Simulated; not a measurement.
# B2Lu, revPBE with spin-orbit coupling: a self-consistent calculation at fixed positions

Program: an electronic-structure code (development build), plane waves with its own PAW datasets. The cell is strained, with displaced atoms. It was generated, and needn't be a real material.

## Input

Lengths are in Å, energies in eV and positions fractional. Keys for the starting density, mixing and convergence are left out.

```yaml
crystal:
  lattice:
    - [3.214296, -0.000875, 0.017197]
    - [-1.607906, 2.782327, -0.038245]
    - [0.019645, -0.039106, 3.642668]
  atoms:
    - { symbol: B, position: [0.307513, 0.674286, 0.543596] }
    - { symbol: B, position: [0.679878, 0.326438, 0.499702] }
    - { symbol: Lu, position: [0.010061, 0.981976, 0.963703] }
kpoints:
  mp_grid: { grid: [6, 6, 5], shift: [0.0, 0.0, 0.5] }
magnetization:
  noncollinear: true
  spin_orbit: true
scf:
  occupations: { method: fermi_dirac }
hamiltonian:
  pseudopotentials: { kind: paw_fr }
  xc: revpbe
basis:
  ecutwfc: 420
```

## Result

- Free energy: -15073.1818 eV per cell, -5024.3939 eV per atom (its zero depends on the PAW datasets)
- Energy extrapolated to zero smearing: -15073.1705 eV per cell
- Valence electrons: 31
- k-points at the start of the run: 92
- Spin: spinor wavefunctions, with every site's spin moment under 0.01 μB

Electrons near each atom are the smooth valence density's integral over a sphere (radii in Å: B 1.15, Lu 1.40). The spheres may overlap, only waves up to 11 Å⁻¹ are summed, and the values aren't ionic charges.

| Atom | Electrons |
|---|---|
| B 1 | 3.19 |
| B 2 | 3.13 |
| Lu 3 | 23.36 |

Long-wave Fourier components of the smooth valence density, as the integral over the cell of the density times exp(-iG·r), in electrons:

| h k l | d, Å | Re | Im |
|---|---|---|---|
| 0 0 1 | 3.642 | 15.0 | 4.87 |
| 1 -1 0 | 2.784 | 14.5 | -2.96 |
| 1 0 0 | 2.783 | 15.4 | -1.09 |
| 0 1 0 | 2.781 | 15.2 | 1.87 |
| 0 1 -1 | 2.234 | 14.7 | -1.46 |
| 1 -1 1 | 2.233 | 14.7 | 0.62 |
| 1 0 -1 | 2.213 | 13.5 | -3.87 |
| 1 0 1 | 2.210 | 14.3 | 2.17 |
| 1 -1 -1 | 2.191 | 13.6 | -5.14 |
| 0 1 1 | 2.188 | 13.3 | 4.47 |
| 0 0 2 | 1.821 | 10.6 | 4.74 |
| 2 -1 0 | 1.607 | 9.42 | -2.24 |
| 1 -2 0 | 1.606 | 9.32 | -2.69 |
| 1 1 0 | 1.606 | 9.64 | 0.48 |

This state isn't known to be the ground state.
